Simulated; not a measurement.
# Mo2Al2Si2, PBE: a self-consistent calculation at fixed positions

Program: an electronic-structure code (development build), plane waves with its own PAW datasets. The cell is a known structure type with other elements put in, then strained and with its atoms displaced. It was generated, and needn't be a real material.

## Input

Lengths are in Å, energies in eV and positions fractional. Keys for the starting density, mixing and convergence are left out.

```yaml
crystal:
  lattice:
    - [3.474384, 0.036591, 0.038582]
    - [1.657565, -7.379231, 0.063301]
    - [-0.037315, 0.01956, -3.111958]
  atoms:
    - { symbol: Mo, position: [0.41867, 0.179439, 0.742476] }
    - { symbol: Mo, position: [0.569264, 0.816018, 0.268926] }
    - { symbol: Al, position: [0.20006, 0.601529, 0.739718] }
    - { symbol: Al, position: [0.80869, 0.395724, 0.255693] }
    - { symbol: Si, position: [0.976556, 0.065186, 0.262709] }
    - { symbol: Si, position: [0.038943, 0.929936, 0.752068] }
kpoints:
  mp_grid: { grid: [5, 3, 6], shift: [0.5, 0.0, 0.0] }
magnetization:
  spin_polarized: false
scf:
  occupations: { method: fermi_dirac }
  lower_state_search: "off"
hamiltonian:
  pseudopotentials: { kind: paw }
  xc: pbe
basis:
  ecutwfc: 420
```

## Result

- Free energy: -12254.2166 eV per cell, -2042.3694 eV per atom (its zero depends on the PAW datasets)
- Energy extrapolated to zero smearing: -12254.1541 eV per cell
- Valence electrons: 42
- k-points at the start of the run: 46
- Spin: not polarised

Electrons near each atom are the smooth valence density's integral over a sphere (radii in Å: Mo 1.40, Al 1.40, Si 1.40). The spheres may overlap, only waves up to 11 Å⁻¹ are summed, and the values aren't ionic charges.

| Atom | Electrons |
|---|---|
| Mo 1 | 13.12 |
| Mo 2 | 13.14 |
| Al 3 | 2.32 |
| Al 4 | 2.30 |
| Si 5 | 5.35 |
| Si 6 | 5.36 |

Long-wave Fourier components of the smooth valence density, as its integral over the cell times exp(-iG·r), in electrons:

| h k l | d, Å | Re | Im |
|---|---|---|---|
| 0 1 0 | 7.396 | 12.7 | 0.21 |
| 0 2 0 | 3.698 | -9.25 | -0.27 |
| 1 0 0 | 3.397 | -12.0 | -0.79 |
| 1 1 0 | 3.365 | -10.1 | -0.85 |
| 0 0 1 | 3.111 | -1.55 | 0.05 |
| 0 1 -1 | 2.881 | -12.7 | -0.66 |
| 1 -1 0 | 2.869 | 1.67 | -0.07 |
| 0 1 1 | 2.855 | 11.5 | -0.26 |
| 1 2 0 | 2.811 | 4.45 | 0.21 |
| 0 3 0 | 2.465 | -11.2 | -0.48 |
| 0 2 -1 | 2.396 | -7.70 | -0.47 |
| 0 2 1 | 2.366 | 8.77 | -0.05 |
| 1 0 -1 | 2.317 | -4.42 | -0.31 |
| 1 1 -1 | 2.314 | 7.71 | 0.67 |

This state isn't known to be the ground state.
